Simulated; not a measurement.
# Y2BaNiO5, PBE with spin-orbit coupling: a self-consistent calculation at fixed positions

Program: an electronic-structure code (development build), plane waves with its own PAW datasets. The cell is strained, with displaced atoms. It was generated, and needn't be a real material.

## Input

Lengths are in Å, energies in eV and positions fractional. Keys for the starting density, mixing and convergence are left out.

```yaml
crystal:
  lattice:
    - [-0.017418, 5.815873, 0.067374]
    - [3.916195, -0.011366, 0.027693]
    - [1.907631, 2.835961, -5.598123]
  atoms:
    - { symbol: "Y", position: [0.707198, 0.216538, 0.58906] }
    - { symbol: "Y", position: [0.302516, 0.784189, 0.412962] }
    - { symbol: Ba, position: [0.997773, 0.002364, 0.992636] }
    - { symbol: Ni, position: [0.515114, 0.489673, 0.98713] }
    - { symbol: O, position: [0.108055, 0.361537, 0.317604] }
    - { symbol: O, position: [0.598438, 0.337967, 0.299734] }
    - { symbol: O, position: [0.885383, 0.64544, 0.692417] }
    - { symbol: O, position: [0.410977, 0.628166, 0.6956] }
    - { symbol: O, position: [0.513813, 0.008057, 0.984852] }
kpoints:
  mp_grid: { grid: [4, 5, 3], shift: [0.0, 0.0, 0.5] }
magnetization:
  noncollinear: true
  spin_orbit: true
scf:
  occupations: { method: fermi_dirac }
hamiltonian:
  pseudopotentials: { kind: paw_fr }
  xc: pbe
basis:
  ecutwfc: 420
```

## Result

- Free energy: -22341.3994 eV per cell, -2482.3777 eV per atom (its zero depends on the PAW datasets)
- Energy extrapolated to zero smearing: -22341.3129 eV per cell
- Valence electrons: 80
- k-points at the start of the run: 31
- Spin: spinor wavefunctions, with every site's spin moment under 0.01 μB

Electrons near each atom are the smooth valence density's integral over a sphere (radii in Å: Y 1.40, Ba 1.40, Ni 1.38, O 0.95). The spheres may overlap, only waves up to 11 Å⁻¹ are summed, and the values aren't ionic charges.

| Atom | Electrons |
|---|---|
| Y 1 | 9.11 |
| Y 2 | 9.02 |
| Ba 3 | 7.34 |
| Ni 4 | 17.79 |
| O 5 | 5.63 |
| O 6 | 5.65 |
| O 7 | 5.65 |
| O 8 | 5.67 |
| O 9 | 5.73 |

Long-wave Fourier components of the smooth valence density, as its integral over the cell times exp(-iG·r), in electrons:

| h k l | d, Å | Re | Im |
|---|---|---|---|
| 0 0 1 | 5.644 | 6.52 | 2.35 |
| 1 0 0 | 5.219 | -20.5 | 2.72 |
| 1 0 1 | 5.121 | -20.2 | 0.68 |
| 0 1 0 | 3.716 | -14.8 | -1.86 |
| 0 1 1 | 3.683 | -10.9 | -2.18 |
| 1 -1 0 | 3.257 | 2.25 | -1.69 |
| 1 1 1 | 3.239 | 3.41 | 1.48 |
| 1 0 -1 | 3.193 | -5.53 | 3.21 |
| 1 0 2 | 3.126 | -4.48 | -1.30 |
| 2 0 1 | 2.907 | 13.3 | -1.93 |
| 1 1 0 | 2.840 | 20.3 | 0.59 |
| 1 -1 -1 | 2.822 | 19.3 | -4.61 |
| 0 0 2 | 2.822 | 11.7 | 3.35 |
| 1 -1 1 | 2.820 | 20.2 | -0.28 |

A later search on this cell and these settings reached a state 41 meV per atom lower, so the state above isn't the ground state.
